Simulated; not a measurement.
# LiRhF6, PBE: a self-consistent calculation at fixed positions

Program: an electronic-structure code (development build), plane waves with its own PAW datasets. The cell matches entry 1531406 of the Crystallography Open Database, at 0.976 times its volume per atom.

## Input

Lengths are in Å, energies in eV and positions fractional. Keys for the starting density, mixing and convergence are left out.

```yaml
crystal:
  lattice:
    - [2.489779, 4.31242, 0.0]
    - [-2.489779, 4.31242, 0.0]
    - [0.0, -2.874947, 4.483028]
  atoms:
    - { symbol: Li, position: [0.5, 0.5, 0.5] }
    - { symbol: Rh, position: [0.0, 0.0, 0.0] }
    - { symbol: F, position: [0.2352, 0.8902, 0.7615] }
    - { symbol: F, position: [0.6361, 0.2352, 0.7615] }
    - { symbol: F, position: [0.8902, 0.6361, 0.7615] }
    - { symbol: F, position: [0.7648, 0.1098, 0.2385] }
    - { symbol: F, position: [0.3639, 0.7648, 0.2385] }
    - { symbol: F, position: [0.1098, 0.3639, 0.2385] }
kpoints:
  mp_grid: { grid: [5, 5, 4], shift: [0.0, 0.0, 0.5] }
magnetization:
  spin_polarized: false
scf:
  occupations: { method: fermi_dirac }
  lower_state_search: "off"
hamiltonian:
  pseudopotentials: { kind: paw }
  xc: pbe
basis:
  ecutwfc: 420
```

## Result

- Free energy: -11455.5393 eV per cell, -1431.9424 eV per atom (its zero depends on the PAW datasets)
- Energy extrapolated to zero smearing: -11455.3836 eV per cell
- Valence electrons: 62
- k-points at the start of the run: 50
- Spin: not polarised

Electrons near each atom are the smooth valence density's integral over a sphere (radii in Å: Li 1.40, Rh 1.40, F 0.96). The spheres may overlap, only waves up to 11 Å⁻¹ are summed, and the values aren't ionic charges.

| Atom | Electrons |
|---|---|
| Li 1 | 3.35 |
| Rh 2 | 17.74 |
| F 3 | 6.71 |
| F 4 | 6.71 |
| F 5 | 6.71 |
| F 6 | 6.71 |
| F 7 | 6.71 |
| F 8 | 6.71 |

Long-wave Fourier components of the smooth valence density, as its integral over the cell times exp(-iG·r), in electrons:

| h k l | d, Å | Re | Im |
|---|---|---|---|
| 0 0 1 | 4.483 | 13.6 | 0.00 |
| 1 0 0 | 4.106 | 13.0 | 0.00 |
| 0 1 0 | 4.106 | 13.0 | 0.00 |
| 1 1 -1 | 4.106 | 13.0 | 0.00 |
| 1 0 -1 | 3.630 | 18.5 | 0.00 |
| 0 1 -1 | 3.630 | 18.5 | 0.00 |
| 1 1 0 | 3.630 | 18.5 | 0.00 |
| 1 0 1 | 2.652 | 7.16 | 0.00 |
| 1 1 -2 | 2.652 | 7.16 | 0.00 |
| 0 1 1 | 2.652 | 7.16 | 0.00 |
| 1 -1 0 | 2.490 | -3.08 | 0.00 |
| 2 1 -1 | 2.490 | -3.08 | 0.00 |
| 1 2 -1 | 2.490 | -3.08 | 0.00 |
| 1 0 -2 | 2.282 | 4.98 | 0.00 |

This state isn't known to be the ground state.
